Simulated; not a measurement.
# In2W, LDA: a self-consistent calculation at fixed positions

Program: an electronic-structure code (development build), plane waves with its own PAW datasets. The cell is a known structure type with other elements put in, at an estimated volume. It was generated, and needn't be a real material.

## Input

Lengths are in Å, energies in eV and positions fractional. Keys for the starting density, mixing and convergence are left out.

```yaml
crystal:
  lattice:
    - [0.0, 3.67606194, 0.0]
    - [3.67606194, 0.0, 0.0]
    - [1.83803046, 1.83803046, -4.53528571]
  atoms:
    - { symbol: In, position: [0.3333, 0.3333, 0.3334] }
    - { symbol: In, position: [0.6667, 0.6667, 0.6666] }
    - { symbol: W, position: [0.0, 0.0, 0.0], spin: 1, spin_axis: [1.0, 0.0, 0.0] }
kpoints:
  mp_grid: { grid: [5, 5, 4], shift: [0.0, 0.0, 0.0] }
magnetization:
  noncollinear: true
  spin_orbit: false
  spin_spiral: { q: [0.142857, 0.0, 0.0] }
scf:
  occupations: { method: fermi_dirac }
hamiltonian:
  pseudopotentials: { kind: paw }
  xc: lda
basis:
  ecutwfc: 420
```

## Result

- Free energy: -21041.8835 eV per cell, -7013.9612 eV per atom (its zero depends on the PAW datasets)
- Energy extrapolated to zero smearing: -21041.8314 eV per cell
- Valence electrons: 40
- k-points at the start of the run: 51
- Spin: spinor wavefunctions, with every site's spin moment under 0.01 μB

Electrons near each atom are the smooth valence density's integral over a sphere (radii in Å: In 1.40, W 1.40). The spheres may overlap, only waves up to 11 Å⁻¹ are summed, and the values aren't ionic charges.

| Atom | Electrons |
|---|---|
| In 1 | 11.63 |
| In 2 | 11.63 |
| W 3 | 12.14 |

Long-wave Fourier components of the smooth valence density, as its integral over the cell times exp(-iG·r), in electrons:

| h k l | d, Å | Re | Im |
|---|---|---|---|
| 0 0 1 | 4.535 | 0.38 | 0.00 |
| 0 1 0 | 3.407 | -0.04 | 0.00 |
| 1 0 0 | 3.407 | -0.04 | 0.00 |
| 0 1 1 | 3.407 | -0.04 | 0.00 |
| 1 0 1 | 3.407 | -0.04 | 0.00 |
| 1 1 1 | 2.599 | 19.2 | 0.00 |
| 1 -1 0 | 2.599 | 19.2 | 0.00 |
| 0 1 2 | 2.335 | 16.7 | 0.00 |
| 0 1 -1 | 2.335 | 16.7 | 0.00 |
| 1 0 2 | 2.335 | 16.7 | 0.00 |
| 1 0 -1 | 2.335 | 16.7 | 0.00 |
| 0 0 2 | 2.268 | -0.74 | 0.00 |
| 1 1 0 | 2.255 | -0.74 | 0.00 |
| 1 1 2 | 2.255 | -0.75 | 0.00 |

This state isn't known to be the ground state.
